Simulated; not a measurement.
# Fe2In4S8, LDA: a self-consistent calculation at fixed positions

Program: an electronic-structure code (development build), plane waves with its own PAW datasets. The cell matches entry 9012326 of the Crystallography Open Database, at 1.006 times its volume per atom.

## Input

Lengths are in Å, energies in eV and positions fractional. Keys for the starting density, mixing and convergence are left out.

```yaml
crystal:
  lattice:
    - [0.0, 5.309103, 5.309103]
    - [5.309103, 0.0, 5.309103]
    - [5.309103, 5.309103, 0.0]
  atoms:
    - { symbol: Fe, position: [0.0, 0.0, 0.0] }
    - { symbol: Fe, position: [0.25, 0.25, 0.25] }
    - { symbol: In, position: [0.625, 0.625, 0.625] }
    - { symbol: In, position: [0.125, 0.625, 0.625] }
    - { symbol: In, position: [0.625, 0.625, 0.125] }
    - { symbol: In, position: [0.625, 0.125, 0.625] }
    - { symbol: S, position: [0.384, 0.384, 0.384] }
    - { symbol: S, position: [0.402, 0.866, 0.866] }
    - { symbol: S, position: [0.384, 0.384, 0.848] }
    - { symbol: S, position: [0.866, 0.402, 0.866] }
    - { symbol: S, position: [0.848, 0.384, 0.384] }
    - { symbol: S, position: [0.866, 0.866, 0.866] }
    - { symbol: S, position: [0.384, 0.848, 0.384] }
    - { symbol: S, position: [0.866, 0.866, 0.402] }
kpoints:
  mp_grid: { grid: [3, 3, 3], shift: [0.0, 0.0, 0.0] }
magnetization:
  spin_polarized: false
scf:
  occupations: { method: fermi_dirac, width: 0.0114 }
  lower_state_search: "off"
hamiltonian:
  pseudopotentials: { kind: paw }
  xc: lda
basis:
  ecutwfc: 420
```

## Result

- Free energy: -37626.7382 eV per cell, -2687.6242 eV per atom (its zero depends on the PAW datasets)
- Energy extrapolated to zero smearing: -37626.7336 eV per cell
- Valence electrons: 132
- k-points at the start of the run: 4
- Spin: not polarised

Electrons near each atom are the smooth valence density's integral over a sphere (radii in Å: Fe 1.40, In 1.40, S 1.32). The spheres may overlap, only waves up to 11 Å⁻¹ are summed, and the values aren't ionic charges.

| Atom | Electrons |
|---|---|
| Fe 1 | 15.24 |
| Fe 2 | 15.24 |
| In 3 | 11.59 |
| In 4 | 11.59 |
| In 5 | 11.59 |
| In 6 | 11.59 |
| S 7 | 5.32 |
| S 8 | 5.32 |
| S 9 | 5.32 |
| S 10 | 5.32 |
| S 11 | 5.32 |
| S 12 | 5.32 |
| S 13 | 5.32 |
| S 14 | 5.32 |

Long-wave Fourier components of the smooth valence density, as its integral over the cell times exp(-iG·r), in electrons:

| h k l | d, Å | Re | Im |
|---|---|---|---|
| 0 0 1 | 6.130 | -3.45 | 3.45 |
| 0 1 0 | 6.130 | -3.45 | 3.45 |
| 1 0 0 | 6.130 | -3.45 | 3.45 |
| 1 1 1 | 6.130 | -3.45 | -3.45 |
| 0 1 -1 | 3.754 | 25.7 | 0.00 |
| 1 0 -1 | 3.754 | 25.7 | 0.00 |
| 1 1 2 | 3.754 | 25.7 | 0.00 |
| 1 2 1 | 3.754 | 25.7 | 0.00 |
| 1 -1 0 | 3.754 | 25.7 | 0.00 |
| 2 1 1 | 3.754 | 25.7 | 0.00 |
| 1 1 -1 | 3.201 | 22.5 | -22.5 |
| 1 2 0 | 3.201 | 22.5 | 22.5 |
| 2 1 0 | 3.201 | 22.5 | 22.5 |
| 2 2 1 | 3.201 | 22.5 | -22.5 |

This state isn't known to be the ground state.
